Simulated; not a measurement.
# PtRu2Br6, a composed functional: a self-consistent calculation at fixed positions

Program: an electronic-structure code (development build), plane waves with its own PAW datasets. The cell is a known structure type with other elements put in, at an estimated volume. It was generated, and needn't be a real material.

## Input

Lengths are in Å, energies in eV and positions fractional. Keys for the starting density, mixing and convergence are left out.

```yaml
crystal:
  lattice:
    - [0.0, 4.80767033, 4.80767033]
    - [4.80767033, 0.0, 4.80767033]
    - [4.80767033, 4.80767033, 0.0]
  atoms:
    - { symbol: Pt, position: [0.0, 0.0, 0.0] }
    - { symbol: Ru, position: [0.25, 0.25, 0.25] }
    - { symbol: Ru, position: [0.75, 0.75, 0.75] }
    - { symbol: Br, position: [0.76, 0.24, 0.24] }
    - { symbol: Br, position: [0.24, 0.76, 0.24] }
    - { symbol: Br, position: [0.24, 0.76, 0.76] }
    - { symbol: Br, position: [0.76, 0.24, 0.76] }
    - { symbol: Br, position: [0.24, 0.24, 0.76] }
    - { symbol: Br, position: [0.76, 0.76, 0.24] }
kpoints:
  mp_grid: { grid: [3, 3, 3], shift: [0.0, 0.0, 0.0] }
magnetization:
  spin_polarized: false
scf:
  occupations: { method: methfessel_paxton, width: 0.1031 }
  lower_state_search: "off"
hamiltonian:
  pseudopotentials: { kind: paw }
  xc: { exchange: r2scan, correlation: pbe }
basis:
  ecutwfc: 500
```

## Result

- Free energy: -41059.8845 eV per cell, -4562.2094 eV per atom (its zero depends on the PAW datasets)
- Energy extrapolated to zero smearing: -41059.8848 eV per cell
- Valence electrons: 92
- k-points at the start of the run: 4
- Spin: not polarised

Electrons near each atom are the smooth valence density's integral over a sphere (radii in Å: Pt 1.40, Ru 1.40, Br 1.40). The spheres may overlap, only waves up to 11 Å⁻¹ are summed, and the values aren't ionic charges.

| Atom | Electrons |
|---|---|
| Pt 1 | 17.73 |
| Ru 2 | 14.44 |
| Ru 3 | 14.44 |
| Br 4 | 6.26 |
| Br 5 | 6.26 |
| Br 6 | 6.26 |
| Br 7 | 6.26 |
| Br 8 | 6.26 |
| Br 9 | 6.26 |

Long-wave Fourier components of the smooth valence density, as its integral over the cell times exp(-iG·r), in electrons:

| h k l | d, Å | Re | Im |
|---|---|---|---|
| 0 1 0 | 5.551 | 17.3 | 0.00 |
| 1 0 0 | 5.551 | 17.3 | 0.00 |
| 1 1 1 | 5.551 | 17.3 | 0.00 |
| 0 0 1 | 5.551 | 17.3 | 0.00 |
| 0 1 1 | 4.808 | -1.51 | 0.00 |
| 1 0 1 | 4.808 | -1.51 | 0.00 |
| 1 1 0 | 4.808 | -1.51 | 0.00 |
| 1 -1 0 | 3.400 | 26.1 | 0.00 |
| 0 1 -1 | 3.400 | 26.1 | 0.00 |
| 1 0 -1 | 3.400 | 26.1 | 0.00 |
| 1 2 1 | 3.400 | 26.1 | 0.00 |
| 2 1 1 | 3.400 | 26.1 | 0.00 |
| 1 1 2 | 3.400 | 26.1 | 0.00 |
| 0 2 1 | 2.899 | 10.1 | 0.00 |

This state isn't known to be the ground state.
